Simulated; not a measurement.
# CsTa3O10Ca2, r2SCAN: a self-consistent calculation at fixed positions

Program: an electronic-structure code (development build), plane waves with its own PAW datasets. The cell is strained, with displaced atoms. It was generated, and needn't be a real material.

## Input

Lengths are in Å, energies in eV and positions fractional. Keys for the starting density, mixing and convergence are left out.

```yaml
crystal:
  lattice:
    - [3.79044154, 0.11756013, 0.03762892]
    - [0.11756013, 3.63346554, -0.02326429]
    - [0.14847357, -0.09179461, 15.25756467]
  atoms:
    - { symbol: Cs, position: [0.49177487, 0.4877433, 0.503402] }
    - { symbol: Ta, position: [0.98203276, 0.9880109, 0.99933565] }
    - { symbol: Ta, position: [0.98798265, 0.98388435, 0.2766327] }
    - { symbol: Ta, position: [0.01863391, 0.97414892, 0.71972265] }
    - { symbol: O, position: [0.01765273, 0.48656228, 0.25978208] }
    - { symbol: O, position: [0.49618112, 0.01657728, 0.25590794] }
    - { symbol: O, position: [0.00691566, 0.49722256, 0.74589668] }
    - { symbol: O, position: [0.50586991, 0.02037555, 0.74695958] }
    - { symbol: O, position: [0.99307667, 0.00304689, 0.12472122] }
    - { symbol: O, position: [0.0011869, 0.9994735, 0.87534057] }
    - { symbol: O, position: [0.99100506, 0.9765995, 0.39620664] }
    - { symbol: O, position: [0.01508727, 0.99419171, 0.61108148] }
    - { symbol: Ca, position: [0.49428618, 0.47604525, 0.14717709] }
    - { symbol: Ca, position: [0.48509934, 0.47859241, 0.85228591] }
    - { symbol: O, position: [0.99523877, 0.49725312, 0.00018803] }
    - { symbol: O, position: [0.49838129, 0.01651934, 0.00321211] }
kpoints:
  mp_grid: { grid: [5, 5, 2], shift: [0.5, 0.5, 0.0] }
magnetization:
  spin_polarized: false
scf:
  occupations: { method: cold, width: 0.0455 }
  lower_state_search: "off"
hamiltonian:
  pseudopotentials: { kind: paw }
  xc: r2scan
basis:
  ecutwfc: 500
```

## Result

- Free energy: -44868.8112 eV per cell, -2804.3007 eV per atom (its zero depends on the PAW datasets)
- Energy extrapolated to zero smearing: -44868.8112 eV per cell
- Valence electrons: 128
- k-points at the start of the run: 26
- Spin: not polarised

Electrons near each atom are the smooth valence density's integral over a sphere (radii in Å: Cs 1.40, Ta 1.40, O 0.95, Ca 1.40). The spheres may overlap, only waves up to 11 Å⁻¹ are summed, and the values aren't ionic charges.

| Atom | Electrons |
|---|---|
| Cs 1 | 6.71 |
| Ta 2 | 13.14 |
| Ta 3 | 12.72 |
| Ta 4 | 13.16 |
| O 5 | 6.03 |
| O 6 | 5.93 |
| O 7 | 6.02 |
| O 8 | 5.92 |
| O 9 | 5.84 |
| O 10 | 5.84 |
| O 11 | 5.73 |
| O 12 | 5.93 |
| Ca 13 | 8.46 |
| Ca 14 | 8.48 |
| O 15 | 6.06 |
| O 16 | 5.96 |

Long-wave Fourier components of the smooth valence density, as its integral over the cell times exp(-iG·r), in electrons:

| h k l | d, Å | Re | Im |
|---|---|---|---|
| 0 0 1 | 15.254 | 21.3 | 0.29 |
| 0 0 2 | 7.627 | -16.3 | -0.40 |
| 0 0 3 | 5.085 | 9.72 | -0.11 |
| 0 0 4 | 3.814 | 24.3 | -0.42 |
| 1 0 0 | 3.784 | 27.0 | -1.13 |
| 1 0 1 | 3.690 | 2.43 | 1.29 |
| 1 0 -1 | 3.655 | -1.25 | 0.89 |
| 0 1 0 | 3.628 | 26.4 | -0.98 |
| 0 1 -1 | 3.540 | 1.33 | -1.81 |
| 0 1 1 | 3.519 | 0.30 | -1.96 |
| 1 0 2 | 3.417 | -5.02 | 2.17 |
| 1 0 -2 | 3.363 | -3.76 | 1.68 |
| 0 1 -2 | 3.293 | -3.67 | 0.79 |
| 0 1 2 | 3.259 | -4.62 | -0.34 |

This state isn't known to be the ground state.
